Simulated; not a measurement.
# AsCdHf, PBE: a self-consistent calculation at fixed positions

Program: an electronic-structure code (development build), plane waves with its own PAW datasets. The cell is a known structure type with other elements put in, then strained and with its atoms displaced. It was generated, and needn't be a real material.

## Input

Lengths are in Å, energies in eV and positions fractional. Keys for the starting density, mixing and convergence are left out.

```yaml
crystal:
  lattice:
    - [1.999265, 3.598757, 0.080475]
    - [-2.008398, 3.60403, 0.009087]
    - [0.115754, 0.083844, 6.785959]
  atoms:
    - { symbol: As, position: [0.319212, 0.351845, 0.226306] }
    - { symbol: Cd, position: [0.367544, 0.328865, 0.620572] }
    - { symbol: Hf, position: [0.983988, 0.004373, 0.004902] }
kpoints:
  mp_grid: { grid: [5, 5, 3], shift: [0.0, 0.5, 0.5] }
magnetization:
  spin_polarized: false
scf:
  occupations: { method: fermi_dirac }
  lower_state_search: "off"
hamiltonian:
  pseudopotentials: { kind: paw }
  xc: pbe
basis:
  ecutwfc: 420
```

## Result

- Free energy: -28831.5051 eV per cell, -9610.5017 eV per atom (its zero depends on the PAW datasets)
- Energy extrapolated to zero smearing: -28831.4649 eV per cell
- Valence electrons: 61
- k-points at the start of the run: 38
- Spin: not polarised

Electrons near each atom are the smooth valence density's integral over a sphere (radii in Å: As 1.40, Cd 1.40, Hf 1.40). The spheres may overlap, only waves up to 11 Å⁻¹ are summed, and the values aren't ionic charges.

| Atom | Electrons |
|---|---|
| As 1 | 14.08 |
| Cd 2 | 18.60 |
| Hf 3 | 23.63 |

Long-wave Fourier components of the smooth valence density, as its integral over the cell times exp(-iG·r), in electrons:

| h k l | d, Å | Re | Im |
|---|---|---|---|
| 0 0 1 | 6.781 | 12.3 | -1.78 |
| 1 1 0 | 3.601 | 8.80 | 25.4 |
| 0 1 0 | 3.506 | 5.22 | -22.3 |
| 1 0 0 | 3.496 | 4.14 | -19.0 |
| 0 0 2 | 3.391 | 8.83 | -18.9 |
| 1 1 1 | 3.213 | 20.6 | -5.71 |
| 1 0 1 | 3.163 | 21.6 | 5.14 |
| 1 1 -1 | 3.148 | 20.2 | -7.93 |
| 0 1 -1 | 3.138 | 21.4 | 6.08 |
| 0 1 1 | 3.091 | 21.5 | 8.00 |
| 1 0 -1 | 3.055 | 25.5 | 10.3 |
| 1 1 2 | 2.500 | 32.3 | -1.53 |
| 1 0 2 | 2.487 | 7.27 | 16.5 |
| 0 1 -2 | 2.460 | 31.8 | -0.44 |

This state isn't known to be the ground state.
